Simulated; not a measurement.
# Ag6Se4Rb2, PBE: a self-consistent calculation at fixed positions

Program: an electronic-structure code (development build), plane waves with its own PAW datasets. The cell is strained, with displaced atoms. It was generated, and needn't be a real material.

## Input

Lengths are in Å, energies in eV and positions fractional. Keys for the starting density, mixing and convergence are left out.

```yaml
crystal:
  lattice:
    - [-0.052727, 4.406357, -0.00356]
    - [8.155894, -2.302806, 0.059758]
    - [3.448464, -0.036413, -8.125076]
  atoms:
    - { symbol: Ag, position: [0.047624, 0.076566, 0.589352] }
    - { symbol: Ag, position: [0.855753, 0.882583, 0.374655] }
    - { symbol: Se, position: [0.520461, 0.046038, 0.750036] }
    - { symbol: Se, position: [0.429698, 0.946348, 0.216398] }
    - { symbol: Ag, position: [0.530222, 0.202573, 0.380891] }
    - { symbol: Ag, position: [0.406623, 0.838471, 0.635668] }
    - { symbol: Ag, position: [0.693599, 0.400253, 0.525468] }
    - { symbol: Ag, position: [0.254782, 0.619873, 0.411362] }
    - { symbol: Se, position: [0.184671, 0.392347, 0.325778] }
    - { symbol: Se, position: [0.824645, 0.622496, 0.664142] }
    - { symbol: Rb, position: [0.084747, 0.293095, 0.904711] }
    - { symbol: Rb, position: [0.796347, 0.727601, 0.03495] }
kpoints:
  mp_grid: { grid: [4, 3, 3], shift: [0.0, 0.5, 0.5] }
magnetization:
  spin_polarized: false
scf:
  occupations: { method: fermi_dirac }
  lower_state_search: "off"
hamiltonian:
  pseudopotentials: { kind: paw }
  xc: pbe
basis:
  ecutwfc: 420
```

## Result

- Free energy: -73956.6491 eV per cell, -6163.0541 eV per atom (its zero depends on the PAW datasets)
- Energy extrapolated to zero smearing: -73956.6437 eV per cell
- Valence electrons: 196
- k-points at the start of the run: 19
- Spin: not polarised

Electrons near each atom are the smooth valence density's integral over a sphere (radii in Å: Ag 1.40, Se 1.40, Rb 1.40). The spheres may overlap, only waves up to 11 Å⁻¹ are summed, and the values aren't ionic charges.

| Atom | Electrons |
|---|---|
| Ag 1 | 18.24 |
| Ag 2 | 18.18 |
| Se 3 | 15.28 |
| Se 4 | 15.12 |
| Ag 5 | 18.27 |
| Ag 6 | 18.25 |
| Ag 7 | 18.26 |
| Ag 8 | 18.33 |
| Se 9 | 15.32 |
| Se 10 | 15.07 |
| Rb 11 | 7.45 |
| Rb 12 | 7.46 |

Long-wave Fourier components of the smooth valence density, as its integral over the cell times exp(-iG·r), in electrons:

| h k l | d, Å | Re | Im |
|---|---|---|---|
| 0 0 1 | 8.149 | -82.7 | -5.86 |
| 0 1 0 | 7.505 | 19.0 | 5.50 |
| 0 1 1 | 7.027 | -0.52 | 10.0 |
| 0 1 -1 | 4.695 | 8.15 | -5.12 |
| 0 1 2 | 4.349 | -3.56 | -23.3 |
| 1 -1 0 | 4.253 | -17.0 | -5.22 |
| 1 0 0 | 4.201 | -16.4 | -0.56 |
| 0 0 2 | 4.075 | -4.61 | 7.04 |
| 0 2 1 | 4.050 | 17.1 | 3.74 |
| 1 -1 -1 | 3.949 | -9.94 | 12.4 |
| 1 0 1 | 3.912 | -12.0 | 1.34 |
| 0 2 0 | 3.752 | 10.3 | 8.60 |
| 1 -1 1 | 3.615 | 16.1 | 4.73 |
| 1 0 -1 | 3.579 | 18.2 | -3.48 |

This state isn't known to be the ground state.
